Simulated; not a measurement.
# Mn2Ta2N2, PBE +U with spin-orbit coupling: a self-consistent calculation at fixed positions

Program: an electronic-structure code (development build), plane waves with its own PAW datasets. The cell is a known structure type with other elements put in, at an estimated volume. It was generated, and needn't be a real material.

## Input

Lengths are in Å, energies in eV and positions fractional. Keys for the starting density, mixing and convergence are left out.

```yaml
crystal:
  lattice:
    - [2.981226, 0.0, 0.0]
    - [0.0, 2.981226, 0.0]
    - [0.0, 0.0, 7.547408]
  atoms:
    - { symbol: Mn, position: [0.0, 0.5, 0.9], spin: 4.5, spin_axis: [0.0, 0.0, 1.0] }
    - { symbol: Mn, position: [0.5, 0.0, 0.1], spin: 4.5, spin_axis: [0.0, 0.0, 1.0] }
    - { symbol: Ta, position: [0.0, 0.5, 0.335] }
    - { symbol: Ta, position: [0.5, 0.0, 0.665] }
    - { symbol: "N", position: [0.0, 0.5, 0.617] }
    - { symbol: "N", position: [0.5, 0.0, 0.383] }
kpoints:
  mp_grid: { grid: [6, 6, 3], shift: [0.0, 0.0, 0.0] }
magnetization:
  noncollinear: true
  spin_orbit: true
scf:
  occupations: { method: fermi_dirac }
hamiltonian:
  pseudopotentials: { kind: paw_fr }
  xc: pbe
  hubbard:
    projectors: all-electron-ortho-atomic
    sites: [{ species: Mn, l: d, u_eff: 5.9 }]
basis:
  ecutwfc: 420
```

## Result

- Free energy: -28472.6362 eV per cell, -4745.4394 eV per atom (its zero depends on the PAW datasets)
- Energy extrapolated to zero smearing: -28472.6052 eV per cell
- Valence electrons: 66
- k-points at the start of the run: 108 (the crystal's symmetry wasn't imposed)
- Spin: spinor wavefunctions
- Total spin moment of the cell: about (0.0, 0.0, 2.1) μB

Electrons near each atom are the smooth valence density's integral over a sphere (radii in Å: Mn 1.40, Ta 1.40, N 1.02). The spheres may overlap, only waves up to 11 Å⁻¹ are summed, and the values aren't ionic charges. The spin moments are the program's own, under a smooth weight round each atom that overlaps its neighbours', so an atom can show some of a neighbour's spin and they needn't add up to the total.

| Atom | Electrons | Spin moment (x, y, z), μB |
|---|---|---|
| Mn 1 | 14.68 | 2.56, -2.56, 1.04 |
| Mn 2 | 14.68 | -2.56, 2.56, 1.04 |
| Ta 3 | 11.82 | 0.09, -0.09, -0.03 |
| Ta 4 | 11.82 | -0.09, 0.09, -0.03 |
| N 5 | 5.23 | 0.05, -0.05, 0.00 |
| N 6 | 5.23 | -0.05, 0.05, 0.00 |

Eigenvalues of the Hubbard occupation matrices (spin and orbital together):

- Mn 1 3d: 0.09 0.13 0.13 0.13 0.15 0.96 0.96 0.96 0.98 0.99
- Mn 2 3d: 0.09 0.13 0.13 0.13 0.15 0.96 0.96 0.96 0.98 0.99

Long-wave Fourier components of the smooth valence density, as its integral over the cell times exp(-iG·r), in electrons:

| h k l | d, Å | Re | Im |
|---|---|---|---|
| 0 0 1 | 7.547 | 4.05 | 0.00 |
| 0 1 1 | 2.773 | 0.00 | -5.52 |
| 0 1 -1 | 2.773 | 0.00 | 5.52 |
| 1 0 1 | 2.773 | 0.00 | 5.52 |
| 1 0 -1 | 2.773 | 0.00 | -5.52 |
| 0 0 3 | 2.516 | 8.01 | 0.00 |
| 0 1 2 | 2.339 | 0.00 | -19.2 |
| 0 1 -2 | 2.339 | 0.00 | 19.2 |
| 1 0 2 | 2.339 | 0.00 | 19.2 |
| 1 0 -2 | 2.339 | 0.00 | -19.2 |
| 1 1 0 | 2.108 | -28.0 | 0.00 |
| 1 -1 0 | 2.108 | -28.0 | 0.00 |
| 1 1 1 | 2.030 | -5.38 | 0.00 |
| 1 1 -1 | 2.030 | -5.38 | 0.00 |

This state isn't known to be the ground state.
